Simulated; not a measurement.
# Te2C2As6, a composed functional: a self-consistent calculation at fixed positions

Program: an electronic-structure code (development build), plane waves with its own PAW datasets. The cell is a known structure type with other elements put in, at an estimated volume. It was generated, and needn't be a real material.

## Input

Lengths are in Å, energies in eV and positions fractional. Keys for the starting density, mixing and convergence are left out.

```yaml
crystal:
  lattice:
    - [6.421546, 0.0, 0.0]
    - [-3.210773, 5.561223, 0.0]
    - [-3.210773, 1.853736, 6.839238]
  atoms:
    - { symbol: Te, position: [0.0, 0.0, 0.0] }
    - { symbol: Te, position: [0.5, 0.5, 0.5] }
    - { symbol: C, position: [0.25, 0.75, 0.75] }
    - { symbol: C, position: [0.75, 0.25, 0.25] }
    - { symbol: As, position: [0.9701, 0.4701, 0.75] }
    - { symbol: As, position: [0.5299, 0.75, 0.75] }
    - { symbol: As, position: [0.25, 0.0299, 0.75] }
    - { symbol: As, position: [0.0299, 0.5299, 0.25] }
    - { symbol: As, position: [0.4701, 0.25, 0.25] }
    - { symbol: As, position: [0.75, 0.9701, 0.25] }
kpoints:
  mp_grid: { grid: [2, 2, 2], shift: [0, 0, 0] }
magnetization:
  spin_polarized: false
scf:
  occupations: { method: fermi_dirac }
hamiltonian:
  pseudopotentials: { kind: paw }
  xc: { preset: r2scan0, exx: 0.177 }
basis:
  ecutwfc: 500
```

## Result

The hybrid ran on the mesh above. Its free energy and density were then corrected to a 4×4×3 mesh, by adding the change that an r2SCAN run showed between the two meshes.

- Free energy: -43666.4972 eV per cell, -4366.6497 eV per atom (its zero depends on the PAW datasets)
- Valence electrons: 130
- k-points at the start of the run: 4
- Spin: not polarised

Electrons near each atom are the smooth valence density's integral over a sphere (radii in Å: Te 1.40, C 1.06, As 1.40). The spheres may overlap, only waves up to 11 Å⁻¹ are summed, and the values aren't ionic charges.

| Atom | Electrons |
|---|---|
| Te 1 | 13.91 |
| Te 2 | 13.91 |
| C 3 | 4.24 |
| C 4 | 4.24 |
| As 5 | 14.24 |
| As 6 | 14.24 |
| As 7 | 14.24 |
| As 8 | 14.24 |
| As 9 | 14.24 |
| As 10 | 14.24 |

Long-wave Fourier components of the smooth valence density, as its integral over the cell times exp(-iG·r), in electrons:

| h k l | d, Å | Re | Im |
|---|---|---|---|
| 0 1 1 | 4.889 | 2.91 | 0.00 |
| 1 0 -1 | 4.889 | 2.91 | 0.00 |
| 1 -1 0 | 4.889 | 2.90 | 0.00 |
| 0 1 -1 | 3.771 | 41.7 | 0.00 |
| 1 0 1 | 3.771 | 41.7 | 0.00 |
| 1 -1 -2 | 3.771 | 41.7 | 0.00 |
| 0 0 2 | 3.420 | -49.4 | 0.00 |
| 1 1 0 | 3.211 | -2.43 | 0.00 |
| 1 -2 -1 | 3.211 | -2.43 | 0.00 |
| 2 -1 -1 | 3.211 | -2.43 | 0.00 |
| 1 1 -1 | 2.906 | -45.8 | 0.00 |
| 1 1 1 | 2.906 | 45.8 | 0.00 |
| 1 -2 0 | 2.906 | 45.8 | 0.00 |
| 1 -2 -2 | 2.906 | -45.8 | 0.00 |

This state isn't known to be the ground state.
